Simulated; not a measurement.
# O2Dy2F2, r2SCAN: a self-consistent calculation at fixed positions

Program: an electronic-structure code (development build), plane waves with its own PAW datasets. The cell is a known structure type with other elements put in, at an estimated volume. It was generated, and needn't be a real material.

## Input

Lengths are in Å, energies in eV and positions fractional. Keys for the starting density, mixing and convergence are left out.

```yaml
crystal:
  lattice:
    - [1.923142, 3.330971, 0.0]
    - [-1.923142, 3.330971, 0.0]
    - [0.0, -2.220648, 6.370718]
  atoms:
    - { symbol: O, position: [0.1218, 0.1218, 0.3654] }
    - { symbol: O, position: [0.8782, 0.8782, 0.6346] }
    - { symbol: Dy, position: [0.2424, 0.2424, 0.7272] }
    - { symbol: Dy, position: [0.7576, 0.7576, 0.2728] }
    - { symbol: F, position: [0.3701, 0.3701, 0.1103] }
    - { symbol: F, position: [0.6299, 0.6299, 0.8897] }
kpoints:
  mp_grid: { grid: [6, 6, 3], shift: [0.0, 0.0, 0.5] }
magnetization:
  spin_polarized: false
scf:
  occupations: { method: fermi_dirac }
  lower_state_search: standard
hamiltonian:
  pseudopotentials: { kind: paw }
  xc: r2scan
basis:
  ecutwfc: 500
```

## Result

- Free energy: -23996.3513 eV per cell, -3999.3919 eV per atom (its zero depends on the PAW datasets)
- Energy extrapolated to zero smearing: -23996.1078 eV per cell
- Valence electrons: 66
- k-points at the start of the run: 34
- Spin: not polarised

Electrons near each atom are the smooth valence density's integral over a sphere (radii in Å: O 0.95, Dy 1.40, F 0.96). The spheres may overlap, only waves up to 11 Å⁻¹ are summed, and the values aren't ionic charges.

| Atom | Electrons |
|---|---|
| O 1 | 5.74 |
| O 2 | 5.74 |
| Dy 3 | 17.80 |
| Dy 4 | 17.80 |
| F 5 | 6.76 |
| F 6 | 6.76 |

Long-wave Fourier components of the smooth valence density, as its integral over the cell times exp(-iG·r), in electrons:

| h k l | d, Å | Re | Im |
|---|---|---|---|
| 0 0 1 | 6.371 | -2.38 | 0.00 |
| 0 1 0 | 3.281 | 0.42 | 0.00 |
| 1 0 0 | 3.281 | 0.42 | 0.00 |
| 1 1 -1 | 3.281 | 0.42 | 0.00 |
| 0 0 2 | 3.185 | -24.2 | 0.00 |
| 1 1 0 | 3.145 | -26.2 | 0.00 |
| 0 1 -1 | 3.145 | -26.2 | 0.00 |
| 1 0 -1 | 3.145 | -26.2 | 0.00 |
| 0 1 1 | 2.732 | 4.02 | 0.00 |
| 1 0 1 | 2.732 | 4.02 | 0.00 |
| 1 1 -2 | 2.732 | 4.03 | 0.00 |
| 1 1 1 | 2.511 | 4.84 | 0.00 |
| 0 1 -2 | 2.511 | 4.83 | 0.00 |
| 1 0 -2 | 2.511 | 4.83 | 0.00 |

This state isn't known to be the ground state.
